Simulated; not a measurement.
# N8, PBE: a self-consistent calculation at fixed positions

Program: an electronic-structure code (development build), plane waves with its own PAW datasets. The cell is strained, with displaced atoms. It was generated, and needn't be a real material.

## Input

Lengths are in Å, energies in eV and positions fractional. Keys for the starting density, mixing and convergence are left out.

```yaml
crystal:
  lattice:
    - [5.666485, 0.02212329, 0.04368907]
    - [0.02212329, 5.82391308, 0.00068331]
    - [0.04368907, 0.00068331, 5.53317684]
  atoms:
    - { symbol: "N", position: [0.06423306, 0.05089392, 0.06360681] }
    - { symbol: "N", position: [0.4558295, 0.93619355, 0.55955378] }
    - { symbol: "N", position: [0.54843146, 0.43704817, 0.94509493] }
    - { symbol: "N", position: [0.93919041, 0.56395384, 0.46141339] }
    - { symbol: "N", position: [0.93680765, 0.95470724, 0.94814448] }
    - { symbol: "N", position: [0.5493495, 0.05180384, 0.4508832] }
    - { symbol: "N", position: [0.43368012, 0.57322783, 0.05951728] }
    - { symbol: "N", position: [0.05105206, 0.45222881, 0.55405947] }
kpoints:
  mp_grid: { grid: [3, 3, 3], shift: [0.5, 0.5, 0.0] }
magnetization:
  spin_polarized: false
scf:
  occupations: { method: fermi_dirac }
  lower_state_search: "off"
hamiltonian:
  pseudopotentials: { kind: paw }
  xc: pbe
basis:
  ecutwfc: 420
```

## Result

- Free energy: -3071.0729 eV per cell, -383.8841 eV per atom (its zero depends on the PAW datasets)
- Energy extrapolated to zero smearing: -3071.0729 eV per cell
- Valence electrons: 40
- k-points at the start of the run: 14
- Spin: not polarised

Electrons near each atom are the smooth valence density's integral over a sphere (radii in Å: N 1.02). The spheres may overlap, only waves up to 11 Å⁻¹ are summed, and the values aren't ionic charges.

| Atom | Electrons |
|---|---|
| N 1 | 5.43 |
| N 2 | 5.75 |
| N 3 | 5.17 |
| N 4 | 5.75 |
| N 5 | 5.43 |
| N 6 | 5.75 |
| N 7 | 5.17 |
| N 8 | 5.75 |

Long-wave Fourier components of the smooth valence density, as its integral over the cell times exp(-iG·r), in electrons:

| h k l | d, Å | Re | Im |
|---|---|---|---|
| 0 1 0 | 5.824 | 0.40 | 0.84 |
| 1 0 0 | 5.666 | -0.30 | -0.10 |
| 0 0 1 | 5.533 | -0.31 | 0.26 |
| 1 1 0 | 4.077 | -0.33 | 0.09 |
| 1 -1 0 | 4.045 | -0.52 | 0.53 |
| 0 1 1 | 4.011 | 0.60 | -0.89 |
| 0 1 -1 | 4.011 | 0.38 | -0.14 |
| 1 0 1 | 3.990 | -0.58 | -0.81 |
| 1 0 -1 | 3.928 | 0.44 | -0.65 |
| 1 1 1 | 3.300 | 22.8 | -0.66 |
| 1 -1 1 | 3.283 | 22.3 | -0.11 |
| 1 1 -1 | 3.264 | 23.3 | 0.74 |
| 1 -1 -1 | 3.249 | 22.2 | 1.29 |
| 0 2 0 | 2.912 | 18.5 | -0.57 |

This state isn't known to be the ground state.
